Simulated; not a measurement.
# Cd2Tb2F12, r2SCAN: a self-consistent calculation at fixed positions

Program: an electronic-structure code (development build), plane waves with its own PAW datasets. The cell is strained, with displaced atoms. It was generated, and needn't be a real material.

## Input

Lengths are in Å, energies in eV and positions fractional. Keys for the starting density, mixing and convergence are left out.

```yaml
crystal:
  lattice:
    - [5.241352, 0.041865, -0.02841]
    - [0.041865, 5.216233, 0.010959]
    - [-0.042139, 0.016255, 7.687315]
  atoms:
    - { symbol: Cd, position: [0.009318, 0.001624, 0.492785] }
    - { symbol: Cd, position: [0.000288, 0.008313, 0.003631] }
    - { symbol: Tb, position: [0.500166, 0.50196, 0.757412] }
    - { symbol: Tb, position: [0.508168, 0.500732, 0.249989] }
    - { symbol: F, position: [0.200164, 0.264657, 0.317112] }
    - { symbol: F, position: [0.744321, 0.206048, 0.819866] }
    - { symbol: F, position: [0.803608, 0.757045, 0.312633] }
    - { symbol: F, position: [0.262902, 0.797501, 0.816719] }
    - { symbol: F, position: [0.798013, 0.744046, 0.684232] }
    - { symbol: F, position: [0.260608, 0.80135, 0.17238] }
    - { symbol: F, position: [0.206524, 0.249159, 0.677762] }
    - { symbol: F, position: [0.737299, 0.195444, 0.17679] }
    - { symbol: F, position: [0.347846, 0.69796, 0.499783] }
    - { symbol: F, position: [0.313636, 0.337986, 0.011704] }
    - { symbol: F, position: [0.628422, 0.295365, 0.495121] }
    - { symbol: F, position: [0.694953, 0.655749, 0.003741] }
kpoints:
  mp_grid: { grid: [4, 4, 3], shift: [0.0, 0.0, 0.0] }
magnetization:
  spin_polarized: false
scf:
  occupations: { method: gaussian, width: 0.0605 }
  lower_state_search: standard
hamiltonian:
  pseudopotentials: { kind: paw }
  xc: r2scan
basis:
  ecutwfc: 500
```

## Result

- Free energy: -46168.8039 eV per cell, -2885.5502 eV per atom (its zero depends on the PAW datasets)
- Energy extrapolated to zero smearing: -46168.7881 eV per cell
- Valence electrons: 162
- k-points at the start of the run: 26
- Spin: not polarised

Electrons near each atom are the smooth valence density's integral over a sphere (radii in Å: Cd 1.40, Tb 1.40, F 0.96). The spheres may overlap, only waves up to 11 Å⁻¹ are summed, and the values aren't ionic charges.

| Atom | Electrons |
|---|---|
| Cd 1 | 18.47 |
| Cd 2 | 18.50 |
| Tb 3 | 17.00 |
| Tb 4 | 16.97 |
| F 5 | 6.72 |
| F 6 | 6.74 |
| F 7 | 6.72 |
| F 8 | 6.73 |
| F 9 | 6.71 |
| F 10 | 6.74 |
| F 11 | 6.71 |
| F 12 | 6.75 |
| F 13 | 6.72 |
| F 14 | 6.73 |
| F 15 | 6.72 |
| F 16 | 6.73 |

Long-wave Fourier components of the smooth valence density, as the integral over the cell of the density times exp(-iG·r), in electrons:

| h k l | d, Å | Re | Im |
|---|---|---|---|
| 0 0 1 | 7.687 | 1.52 | -2.04 |
| 1 0 0 | 5.241 | -3.65 | -0.83 |
| 0 1 0 | 5.216 | -0.29 | -1.00 |
| 1 0 -1 | 4.352 | -1.58 | 3.06 |
| 0 1 1 | 4.325 | -0.77 | -1.32 |
| 1 0 1 | 4.308 | -0.44 | 1.00 |
| 0 1 -1 | 4.307 | 0.54 | 0.75 |
| 0 0 2 | 3.844 | -3.13 | 0.01 |
| 1 1 0 | 3.727 | 59.6 | -0.98 |
| 1 -1 0 | 3.667 | 60.4 | -0.92 |
| 1 1 -1 | 3.360 | 0.40 | -0.71 |
| 1 1 1 | 3.347 | 2.71 | -1.49 |
| 1 -1 -1 | 3.324 | -0.55 | 2.74 |
| 1 -1 1 | 3.296 | -0.50 | -0.58 |

This state isn't known to be the ground state. Spin polarisation was switched off, and a magnetic state may lie much lower.
